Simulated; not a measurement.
# SeTiAl3, a composed functional: a self-consistent calculation at fixed positions

Program: an electronic-structure code (development build), plane waves with its own PAW datasets. The cell is a known structure type with other elements put in, at an estimated volume. It was generated, and needn't be a real material.

## Input

Lengths are in Å, energies in eV and positions fractional. Keys for the starting density, mixing and convergence are left out.

```yaml
crystal:
  lattice:
    - [4.065778, 0.0, 0.0]
    - [0.0, 4.065778, 0.0]
    - [0.0, 0.0, 4.065778]
  atoms:
    - { symbol: Se, position: [0.0, 0.0, 0.0] }
    - { symbol: Ti, position: [0.5, 0.5, 0.5] }
    - { symbol: Al, position: [0.0, 0.0, 0.5] }
    - { symbol: Al, position: [0.5, 0.0, 0.0] }
    - { symbol: Al, position: [0.0, 0.5, 0.0] }
kpoints:
  mp_grid: { grid: [5, 5, 5], shift: [0.5, 0.5, 0.5] }
magnetization:
  spin_polarized: false
scf:
  occupations: { method: fermi_dirac }
  lower_state_search: "off"
hamiltonian:
  pseudopotentials: { kind: paw }
  xc: { exchange: rpbe, correlation: lyp }
basis:
  ecutwfc: 420
```

## Result

- Free energy: -9590.3356 eV per cell, -1918.0671 eV per atom (its zero depends on the PAW datasets)
- Energy extrapolated to zero smearing: -9590.2666 eV per cell
- Valence electrons: 37
- k-points at the start of the run: 10
- Spin: not polarised

Electrons near each atom are the smooth valence density's integral over a sphere (radii in Å: Se 1.40, Ti 1.40, Al 1.40). The spheres may overlap, only waves up to 11 Å⁻¹ are summed, and the values aren't ionic charges.

| Atom | Electrons |
|---|---|
| Se 1 | 16.78 |
| Ti 2 | 10.98 |
| Al 3 | 3.39 |
| Al 4 | 3.39 |
| Al 5 | 3.39 |

Long-wave Fourier components of the smooth valence density, as its integral over the cell times exp(-iG·r), in electrons:

| h k l | d, Å | Re | Im |
|---|---|---|---|
| 0 0 1 | 4.066 | 5.04 | 0.00 |
| 0 1 0 | 4.066 | 5.04 | 0.00 |
| 1 0 0 | 4.066 | 5.04 | 0.00 |
| 0 1 1 | 2.875 | 17.2 | 0.00 |
| 0 1 -1 | 2.875 | 17.2 | 0.00 |
| 1 0 1 | 2.875 | 17.2 | 0.00 |
| 1 0 -1 | 2.875 | 17.2 | 0.00 |
| 1 1 0 | 2.875 | 17.2 | 0.00 |
| 1 -1 0 | 2.875 | 17.2 | 0.00 |
| 1 1 1 | 2.347 | 3.23 | 0.00 |
| 1 1 -1 | 2.347 | 3.23 | 0.00 |
| 1 -1 1 | 2.347 | 3.23 | 0.00 |
| 1 -1 -1 | 2.347 | 3.23 | 0.00 |
| 0 0 2 | 2.033 | 12.6 | 0.00 |

This state isn't known to be the ground state.
